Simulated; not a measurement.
# Sn2As4, a composed functional: a self-consistent calculation at fixed positions

Program: an electronic-structure code (development build), plane waves with its own PAW datasets. The cell is a known structure type with other elements put in, then strained and with its atoms displaced. It was generated, and needn't be a real material.

## Input

Lengths are in Å, energies in eV and positions fractional. Keys for the starting density, mixing and convergence are left out.

```yaml
crystal:
  lattice:
    - [5.791361, 0.01701, -0.012033]
    - [0.019458, 6.615102, -0.040578]
    - [-0.006699, -0.019749, 3.209298]
  atoms:
    - { symbol: Sn, position: [0.972246, 0.943418, 0.932685] }
    - { symbol: Sn, position: [0.502402, 0.502042, 0.439677] }
    - { symbol: As, position: [0.199304, 0.36019, 0.004288] }
    - { symbol: As, position: [0.798298, 0.619837, 0.915481] }
    - { symbol: As, position: [0.706717, 0.164487, 0.510604] }
    - { symbol: As, position: [0.306314, 0.832784, 0.452536] }
kpoints:
  mp_grid: { grid: [3, 3, 6], shift: [0.5, 0.5, 0.5] }
magnetization:
  spin_polarized: false
scf:
  occupations: { method: cold, width: 0.015 }
  lower_state_search: "off"
hamiltonian:
  pseudopotentials: { kind: paw }
  xc:
    exchange: { pbe: { weight: 1.0, kappa: 1.216, mu: 0.2594 } }
    correlation: { pbe: { weight: 1.0, beta: 0.0436 } }
basis:
  ecutwfc: 420
```

## Result

- Free energy: -31697.1299 eV per cell, -5282.8550 eV per atom (its zero depends on the PAW datasets)
- Energy extrapolated to zero smearing: -31697.1298 eV per cell
- Valence electrons: 88
- k-points at the start of the run: 27
- Spin: not polarised

Electrons near each atom are the smooth valence density's integral over a sphere (radii in Å: Sn 1.40, As 1.40). The spheres may overlap, only waves up to 11 Å⁻¹ are summed, and the values aren't ionic charges.

| Atom | Electrons |
|---|---|
| Sn 1 | 12.58 |
| Sn 2 | 12.82 |
| As 3 | 14.02 |
| As 4 | 14.40 |
| As 5 | 14.08 |
| As 6 | 14.15 |

Long-wave Fourier components of the smooth valence density, as its integral over the cell times exp(-iG·r), in electrons:

| h k l | d, Å | Re | Im |
|---|---|---|---|
| 0 1 0 | 6.615 | -5.65 | 3.34 |
| 1 0 0 | 5.791 | -0.23 | 2.60 |
| 1 1 0 | 4.370 | 13.7 | 2.89 |
| 1 -1 0 | 4.345 | 8.69 | -1.40 |
| 0 2 0 | 3.307 | 3.78 | 5.12 |
| 0 0 1 | 3.209 | -1.13 | 2.99 |
| 0 1 -1 | 2.901 | -6.40 | -0.46 |
| 2 0 0 | 2.896 | -16.5 | 3.57 |
| 1 2 0 | 2.879 | 34.3 | 8.37 |
| 0 1 1 | 2.873 | -9.64 | 2.31 |
| 1 -2 0 | 2.865 | -33.1 | -1.08 |
| 1 0 -1 | 2.812 | 34.0 | -8.84 |
| 1 0 1 | 2.802 | 16.6 | 7.43 |
| 2 1 0 | 2.658 | -16.0 | 6.39 |

This state isn't known to be the ground state.
